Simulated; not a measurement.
# Rh2TbB2, a composed functional: a self-consistent calculation at fixed positions

Program: an electronic-structure code (development build), plane waves with its own PAW datasets. The cell is a known structure type with other elements put in, at an estimated volume. It was generated, and needn't be a real material.

## Input

Lengths are in Å, energies in eV and positions fractional. Keys for the starting density, mixing and convergence are left out.

```yaml
crystal:
  lattice:
    - [0.0, 3.79478, 0.0]
    - [3.79478, 0.0, 0.0]
    - [1.89739, 1.89739, -5.45227]
  atoms:
    - { symbol: Rh, position: [0.75, 0.25, 0.5] }
    - { symbol: Rh, position: [0.25, 0.75, 0.5] }
    - { symbol: Tb, position: [0.0, 0.0, 0.0] }
    - { symbol: B, position: [0.319, 0.319, 0.362] }
    - { symbol: B, position: [0.681, 0.681, 0.638] }
kpoints:
  mp_grid: { grid: [5, 5, 4], shift: [0.0, 0.0, 0.0] }
magnetization:
  spin_polarized: false
scf:
  occupations: { method: fermi_dirac }
  lower_state_search: "off"
hamiltonian:
  pseudopotentials: { kind: paw }
  xc: { exchange: slater, correlation: pbe }
basis:
  ecutwfc: 420
```

## Result

- Free energy: -22405.0932 eV per cell, -4481.0186 eV per atom (its zero depends on the PAW datasets)
- Energy extrapolated to zero smearing: -22404.6509 eV per cell
- Valence electrons: 59
- k-points at the start of the run: 33
- Spin: not polarised

Electrons near each atom are the smooth valence density's integral over a sphere (radii in Å: Rh 1.40, Tb 1.40, B 1.15). The spheres may overlap, only waves up to 11 Å⁻¹ are summed, and the values aren't ionic charges.

| Atom | Electrons |
|---|---|
| Rh 1 | 16.94 |
| Rh 2 | 16.94 |
| Tb 3 | 16.73 |
| B 4 | 3.18 |
| B 5 | 3.18 |

Long-wave Fourier components of the smooth valence density, as its integral over the cell times exp(-iG·r), in electrons:

| h k l | d, Å | Re | Im |
|---|---|---|---|
| 0 0 1 | 5.452 | -16.4 | 0.00 |
| 0 1 0 | 3.584 | 11.7 | 0.00 |
| 0 1 1 | 3.584 | 11.7 | 0.00 |
| 1 0 0 | 3.584 | 11.7 | 0.00 |
| 1 0 1 | 3.584 | 11.7 | 0.00 |
| 0 0 2 | 2.726 | 29.7 | 0.00 |
| 1 1 1 | 2.683 | -6.39 | 0.00 |
| 1 -1 0 | 2.683 | -6.39 | 0.00 |
| 0 1 2 | 2.625 | 12.3 | 0.00 |
| 0 1 -1 | 2.625 | 12.3 | 0.00 |
| 1 0 2 | 2.625 | 12.3 | 0.00 |
| 1 0 -1 | 2.625 | 12.3 | 0.00 |
| 1 1 0 | 2.408 | 25.6 | 0.00 |
| 1 1 2 | 2.408 | 25.6 | 0.00 |

This state isn't known to be the ground state.
